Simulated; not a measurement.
# Tb2Co4B4, PBE: a self-consistent calculation at fixed positions

Program: an electronic-structure code (development build), plane waves with its own PAW datasets. The cell is a known structure type with other elements put in, then strained and with its atoms displaced. It was generated, and needn't be a real material.

## Input

Lengths are in Å, energies in eV and positions fractional. Keys for the starting density, mixing and convergence are left out.

```yaml
crystal:
  lattice:
    - [4.218256, 2.524803, -0.067841]
    - [4.327648, -2.699768, -0.032001]
    - [0.061595, -2.573434, -5.435223]
  atoms:
    - { symbol: Tb, position: [0.858198, 0.906506, 0.766042] }
    - { symbol: Tb, position: [0.143574, 0.10267, 0.245693] }
    - { symbol: Co, position: [0.524559, 0.531707, 0.790858] }
    - { symbol: Co, position: [0.181107, 0.251995, 0.69017] }
    - { symbol: Co, position: [0.44822, 0.498607, 0.210818] }
    - { symbol: Co, position: [0.819714, 0.751479, 0.310048] }
    - { symbol: B, position: [0.501253, 0.794948, 0.98383] }
    - { symbol: B, position: [0.686568, 0.487384, 0.528317] }
    - { symbol: B, position: [0.529051, 0.152811, 0.033028] }
    - { symbol: B, position: [0.304768, 0.489787, 0.471289] }
kpoints:
  mp_grid: { grid: [5, 4, 4], shift: [0.5, 0.0, 0.5] }
magnetization:
  spin_polarized: false
scf:
  occupations: { method: fermi_dirac }
  lower_state_search: "off"
hamiltonian:
  pseudopotentials: { kind: paw }
  xc: pbe
basis:
  ecutwfc: 420
```

## Result

- Free energy: -41009.0454 eV per cell, -4100.9045 eV per atom (its zero depends on the PAW datasets)
- Energy extrapolated to zero smearing: -41008.1767 eV per cell
- Valence electrons: 118
- k-points at the start of the run: 40
- Spin: not polarised

Electrons near each atom are the smooth valence density's integral over a sphere (radii in Å: Tb 1.40, Co 1.39, B 1.15). The spheres may overlap, only waves up to 11 Å⁻¹ are summed, and the values aren't ionic charges.

| Atom | Electrons |
|---|---|
| Tb 1 | 16.98 |
| Tb 2 | 16.94 |
| Co 3 | 17.31 |
| Co 4 | 17.21 |
| Co 5 | 17.44 |
| Co 6 | 17.31 |
| B 7 | 3.11 |
| B 8 | 3.22 |
| B 9 | 2.99 |
| B 10 | 3.35 |

Long-wave Fourier components of the smooth valence density, as its integral over the cell times exp(-iG·r), in electrons:

| h k l | d, Å | Re | Im |
|---|---|---|---|
| 0 0 1 | 5.452 | -1.62 | -0.36 |
| 1 1 0 | 4.270 | 2.76 | 0.08 |
| 0 1 0 | 4.199 | -7.58 | 2.06 |
| 0 1 1 | 4.182 | 7.06 | 2.13 |
| 1 0 0 | 4.087 | -3.40 | -2.15 |
| 1 0 -1 | 4.034 | -7.60 | 0.99 |
| 1 1 1 | 3.384 | 8.00 | 1.22 |
| 1 1 -1 | 3.340 | 17.9 | -0.27 |
| 0 1 -1 | 2.845 | -8.48 | 1.23 |
| 0 1 2 | 2.830 | -18.3 | -0.12 |
| 1 0 1 | 2.822 | -13.1 | 0.12 |
| 1 0 -2 | 2.770 | 15.5 | 1.40 |
| 0 0 2 | 2.726 | -55.4 | 1.58 |
| 1 -1 -1 | 2.610 | 9.05 | 1.15 |

This state isn't known to be the ground state.
